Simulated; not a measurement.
# Mg4Sb4Eu2, r2SCAN +U: a self-consistent calculation at fixed positions

Program: an electronic-structure code (development build), plane waves with its own PAW datasets. The cell matches entry 7222675 of the Crystallography Open Database, at 0.982 times its volume per atom.

## Input

Lengths are in Å, energies in eV and positions fractional. Keys for the starting density, mixing and convergence are left out.

```yaml
crystal:
  lattice:
    - [2.33309934, 4.04104733, 0.0]
    - [6.99929803, -4.04104733, 0.0]
    - [0.0, 0.0, 7.67661739]
  atoms:
    - { symbol: Mg, position: [0.0, 0.3333, 0.6308] }
    - { symbol: Mg, position: [0.5, 0.8333, 0.6308] }
    - { symbol: Mg, position: [0.0, 0.6667, 0.3692] }
    - { symbol: Mg, position: [0.5, 0.1667, 0.3692] }
    - { symbol: Sb, position: [0.0, 0.6667, 0.7471] }
    - { symbol: Sb, position: [0.5, 0.1667, 0.7471] }
    - { symbol: Sb, position: [0.0, 0.3333, 0.2529] }
    - { symbol: Sb, position: [0.5, 0.8333, 0.2529] }
    - { symbol: Eu, position: [0.0, 0.0, 0.0], spin: 7.0 }
    - { symbol: Eu, position: [0.5, 0.5, 0.0], spin: -7.0 }
kpoints:
  mp_grid: { grid: [4, 3, 3], shift: [0.0, 0.0, 0.0] }
magnetization:
  spin_polarized: true
scf:
  occupations: { method: fermi_dirac }
hamiltonian:
  pseudopotentials: { kind: paw }
  xc: r2scan
  hubbard:
    projectors: all-electron-ortho-atomic
    sites: [{ species: Eu, l: f, u: 6.38, j: 0.51 }]
basis:
  ecutwfc: 500
```

## Result

- Free energy: -51271.3962 eV per cell, -5127.1396 eV per atom (its zero depends on the PAW datasets)
- Energy extrapolated to zero smearing: -51271.3957 eV per cell
- Valence electrons: 134
- k-points at the start of the run: 15
- Spin: collinear
- Total spin moment of the cell: about 0.0 μB

Electrons near each atom are the smooth valence density's integral over a sphere (radii in Å: Mg 1.40, Sb 1.40, Eu 1.40). The spheres may overlap, only waves up to 11 Å⁻¹ are summed, and the values aren't ionic charges. The spin moments are the program's own, from other spheres that don't overlap.

| Atom | Electrons | Spin moment, μB |
|---|---|---|
| Mg 1 | 8.88 | -0.01 |
| Mg 2 | 8.88 | 0.01 |
| Mg 3 | 8.88 | -0.01 |
| Mg 4 | 8.88 | 0.01 |
| Sb 5 | 13.33 | 0.01 |
| Sb 6 | 13.33 | -0.01 |
| Sb 7 | 13.33 | 0.01 |
| Sb 8 | 13.33 | -0.01 |
| Eu 9 | 14.82 | 6.98 |
| Eu 10 | 14.82 | -6.98 |

Long-wave Fourier components of the smooth valence density, as its integral over the cell times exp(-iG·r), in electrons:

| h k l | d, Å | Re | Im |
|---|---|---|---|
| 0 0 1 | 7.677 | 4.27 | 0.00 |
| 1 1 0 | 4.041 | -13.9 | 0.00 |
| 1 -1 0 | 4.041 | -13.9 | 0.00 |
| 0 2 0 | 4.041 | -13.9 | 0.00 |
| 0 0 2 | 3.838 | -21.7 | 0.00 |
| 1 1 1 | 3.576 | 16.8 | 0.00 |
| 1 1 -1 | 3.576 | 49.4 | 0.00 |
| 1 -1 1 | 3.576 | 49.4 | 0.00 |
| 1 -1 -1 | 3.576 | 16.8 | 0.00 |
| 0 2 1 | 3.576 | 49.4 | 0.00 |
| 0 2 -1 | 3.576 | 16.8 | 0.00 |
| 1 1 2 | 2.783 | 13.5 | 0.00 |
| 1 1 -2 | 2.783 | 58.5 | 0.00 |
| 1 -1 2 | 2.783 | 58.5 | 0.00 |

This state isn't known to be the ground state.
